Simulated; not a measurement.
# ZrRb, r2SCAN: a self-consistent calculation at fixed positions

Program: an electronic-structure code (development build), plane waves with its own PAW datasets. The cell is a known structure type with other elements put in, at an estimated volume. It was generated, and needn't be a real material.

## Input

Lengths are in Å, energies in eV and positions fractional. Keys for the starting density, mixing and convergence are left out.

```yaml
crystal:
  lattice:
    - [0.0, 3.190325, 3.190325]
    - [3.190325, 0.0, 3.190325]
    - [3.190325, 3.190325, 0.0]
  atoms:
    - { symbol: Zr, position: [0.0, 0.0, 0.0] }
    - { symbol: Rb, position: [0.5, 0.5, 0.5] }
kpoints:
  mp_grid: { grid: [5, 5, 5], shift: [0.0, 0.0, 0.0] }
magnetization:
  spin_polarized: false
scf:
  occupations: { method: methfessel_paxton, width: 0.0534 }
  lower_state_search: "off"
hamiltonian:
  pseudopotentials: { kind: paw }
  xc: r2scan
basis:
  ecutwfc: 500
```

## Result

- Free energy: -7467.9750 eV per cell, -3733.9875 eV per atom (its zero depends on the PAW datasets)
- Energy extrapolated to zero smearing: -7467.9745 eV per cell
- Valence electrons: 21
- k-points at the start of the run: 10
- Spin: not polarised

Electrons near each atom are the smooth valence density's integral over a sphere (radii in Å: Zr 1.40, Rb 1.40). The spheres may overlap, only waves up to 11 Å⁻¹ are summed, and the values aren't ionic charges.

| Atom | Electrons |
|---|---|
| Zr 1 | 9.85 |
| Rb 2 | 7.62 |

Long-wave Fourier components of the smooth valence density, as its integral over the cell times exp(-iG·r), in electrons:

| h k l | d, Å | Re | Im |
|---|---|---|---|
| 0 0 1 | 3.684 | 2.02 | 0.00 |
| 0 1 0 | 3.684 | 2.02 | 0.00 |
| 1 0 0 | 3.684 | 2.02 | 0.00 |
| 1 1 1 | 3.684 | 2.02 | 0.00 |
| 0 1 1 | 3.190 | 10.5 | 0.00 |
| 1 0 1 | 3.190 | 10.5 | 0.00 |
| 1 1 0 | 3.190 | 10.5 | 0.00 |
| 0 1 -1 | 2.256 | 6.64 | 0.00 |
| 1 0 -1 | 2.256 | 6.64 | 0.00 |
| 1 1 2 | 2.256 | 6.64 | 0.00 |
| 1 2 1 | 2.256 | 6.64 | 0.00 |
| 1 -1 0 | 2.256 | 6.64 | 0.00 |
| 2 1 1 | 2.256 | 6.64 | 0.00 |
| 0 1 2 | 1.924 | 1.33 | 0.00 |

This state isn't known to be the ground state.
